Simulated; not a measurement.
# Ni2S4As2Ge2, revPBE: a self-consistent calculation at fixed positions

Program: an electronic-structure code (development build), plane waves with its own PAW datasets. The cell is a stack of two films. It was generated, and needn't be a real material.

## Input

Lengths are in Å, energies in eV and positions fractional. Keys for the starting density, mixing and convergence are left out.

```yaml
crystal:
  lattice:
    - [3.730054, 0.002951, -0.002251]
    - [-0.004225, -5.230149, 0.03945]
    - [-0.006005, -0.073507, 9.875533]
  atoms:
    - { symbol: Ni, position: [0.589903, 0.645265, 0.300917], spin: 2.0 }
    - { symbol: Ni, position: [0.100763, 0.134497, 0.06004], spin: 2.0 }
    - { symbol: S, position: [0.593657, 0.941069, 0.454238] }
    - { symbol: S, position: [0.101614, 0.417737, 0.402499] }
    - { symbol: S, position: [0.591619, 0.318278, 0.149226] }
    - { symbol: S, position: [0.072754, 0.799812, 0.205539] }
    - { symbol: As, position: [0.074147, 0.675895, 0.701309] }
    - { symbol: As, position: [0.50107, 0.170701, 0.891788] }
    - { symbol: Ge, position: [0.128383, 0.171184, 0.66756] }
    - { symbol: Ge, position: [0.60682, 0.668867, 0.864992] }
kpoints:
  mp_grid: { grid: [5, 4, 2], shift: [0.0, 0.5, 0.0] }
magnetization:
  spin_polarized: true
scf:
  occupations: { method: fermi_dirac }
hamiltonian:
  pseudopotentials: { kind: paw }
  xc: revpbe
basis:
  ecutwfc: 420
```

## Result

- Free energy: -33621.2762 eV per cell, -3362.1276 eV per atom (its zero depends on the PAW datasets)
- Energy extrapolated to zero smearing: -33621.1554 eV per cell
- Valence electrons: 118
- k-points at the start of the run: 20
- Spin: collinear, with every site's spin moment under 0.01 μB

Electrons near each atom are the smooth valence density's integral over a sphere (radii in Å: Ni 1.38, S 1.32, As 1.40, Ge 1.40). The spheres may overlap, only waves up to 11 Å⁻¹ are summed, and the values aren't ionic charges.

| Atom | Electrons |
|---|---|
| Ni 1 | 18.08 |
| Ni 2 | 17.88 |
| S 3 | 5.09 |
| S 4 | 5.07 |
| S 5 | 5.30 |
| S 6 | 5.34 |
| As 7 | 14.07 |
| As 8 | 14.15 |
| Ge 9 | 12.65 |
| Ge 10 | 12.91 |

Long-wave Fourier components of the smooth valence density, as its integral over the cell times exp(-iG·r), in electrons:

| h k l | d, Å | Re | Im |
|---|---|---|---|
| 0 0 1 | 9.875 | 14.7 | 6.72 |
| 0 1 0 | 5.230 | 0.90 | 0.44 |
| 0 0 2 | 4.937 | -16.2 | 5.31 |
| 0 1 1 | 4.651 | 16.0 | -10.5 |
| 0 1 -1 | 4.593 | 6.10 | -21.1 |
| 1 0 0 | 3.730 | -2.61 | -6.75 |
| 0 1 2 | 3.617 | 2.24 | -38.7 |
| 0 1 -2 | 3.564 | 34.9 | -11.6 |
| 1 0 -1 | 3.491 | -16.0 | -8.95 |
| 1 0 1 | 3.488 | 3.88 | 8.11 |
| 0 0 3 | 3.292 | 16.6 | -0.39 |
| 1 -1 0 | 3.039 | 28.1 | -1.78 |
| 1 1 0 | 3.034 | -7.86 | -22.8 |
| 1 0 -2 | 2.978 | 25.8 | 36.6 |

This state isn't known to be the ground state.
